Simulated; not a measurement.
# Pt3Lu2ErMg3, PBE: a self-consistent calculation at fixed positions

Program: an electronic-structure code (development build), plane waves with its own PAW datasets. The cell is a crystal's, with a point defect. It was generated, and needn't be a real material.

## Input

Lengths are in Å, energies in eV and positions fractional. Keys for the starting density, mixing and convergence are left out.

```yaml
crystal:
  lattice:
    - [7.53426, -0.015855, 0.022151]
    - [-3.780861, 6.497738, 0.004737]
    - [0.011934, 0.009836, 4.06642]
  atoms:
    - { symbol: Pt, position: [0.351383, 0.681117, 0.517457] }
    - { symbol: Pt, position: [0.659415, 0.327639, 0.514839] }
    - { symbol: Lu, position: [0.385828, 0.978334, 0.026326] }
    - { symbol: Lu, position: [0.592458, 0.599299, 0.985428] }
    - { symbol: Er, position: [0.983022, 0.39701, 0.021515] }
    - { symbol: Pt, position: [0.991877, 0.998306, 0.978665] }
    - { symbol: Mg, position: [0.750707, 0.001213, 0.48987] }
    - { symbol: Mg, position: [0.222099, 0.227509, 0.498415] }
    - { symbol: Mg, position: [0.985505, 0.767274, 0.481693] }
kpoints:
  mp_grid: { grid: [3, 3, 5], shift: [0.5, 0.5, 0.0] }
magnetization:
  spin_polarized: false
scf:
  occupations: { method: fermi_dirac }
  lower_state_search: "off"
hamiltonian:
  pseudopotentials: { kind: paw }
  xc: pbe
basis:
  ecutwfc: 420
```

## Result

- Free energy: -84899.3838 eV per cell, -9433.2649 eV per atom (its zero depends on the PAW datasets)
- Energy extrapolated to zero smearing: -84899.0407 eV per cell
- Valence electrons: 156
- k-points at the start of the run: 23
- Spin: not polarised

Electrons near each atom are the smooth valence density's integral over a sphere (radii in Å: Pt 1.40, Lu 1.40, Er 1.40, Mg 1.40). The spheres may overlap, only waves up to 11 Å⁻¹ are summed, and the values aren't ionic charges.

| Atom | Electrons |
|---|---|
| Pt 1 | 16.96 |
| Pt 2 | 16.93 |
| Lu 3 | 22.77 |
| Lu 4 | 22.77 |
| Er 5 | 19.96 |
| Pt 6 | 17.11 |
| Mg 7 | 9.12 |
| Mg 8 | 9.07 |
| Mg 9 | 9.09 |

Long-wave Fourier components of the smooth valence density, as its integral over the cell times exp(-iG·r), in electrons:

| h k l | d, Å | Re | Im |
|---|---|---|---|
| 1 -1 0 | 6.528 | -1.95 | -0.05 |
| 1 0 0 | 6.504 | -7.87 | 2.07 |
| 0 1 0 | 6.490 | 1.46 | 4.94 |
| 0 0 1 | 4.066 | 18.6 | -0.66 |
| 2 -1 0 | 3.767 | 8.59 | 20.3 |
| 1 -2 0 | 3.759 | 6.02 | -21.3 |
| 1 1 0 | 3.745 | 13.6 | -31.3 |
| 1 0 1 | 3.460 | 1.49 | -2.77 |
| 1 -1 1 | 3.456 | 3.46 | 5.09 |
| 0 1 1 | 3.453 | 2.90 | 0.97 |
| 1 -1 -1 | 3.447 | 5.97 | -7.40 |
| 0 1 -1 | 3.438 | 5.47 | 6.39 |
| 1 0 -1 | 3.436 | 5.78 | 0.99 |
| 2 -2 0 | 3.264 | 24.7 | 3.18 |

This state isn't known to be the ground state.
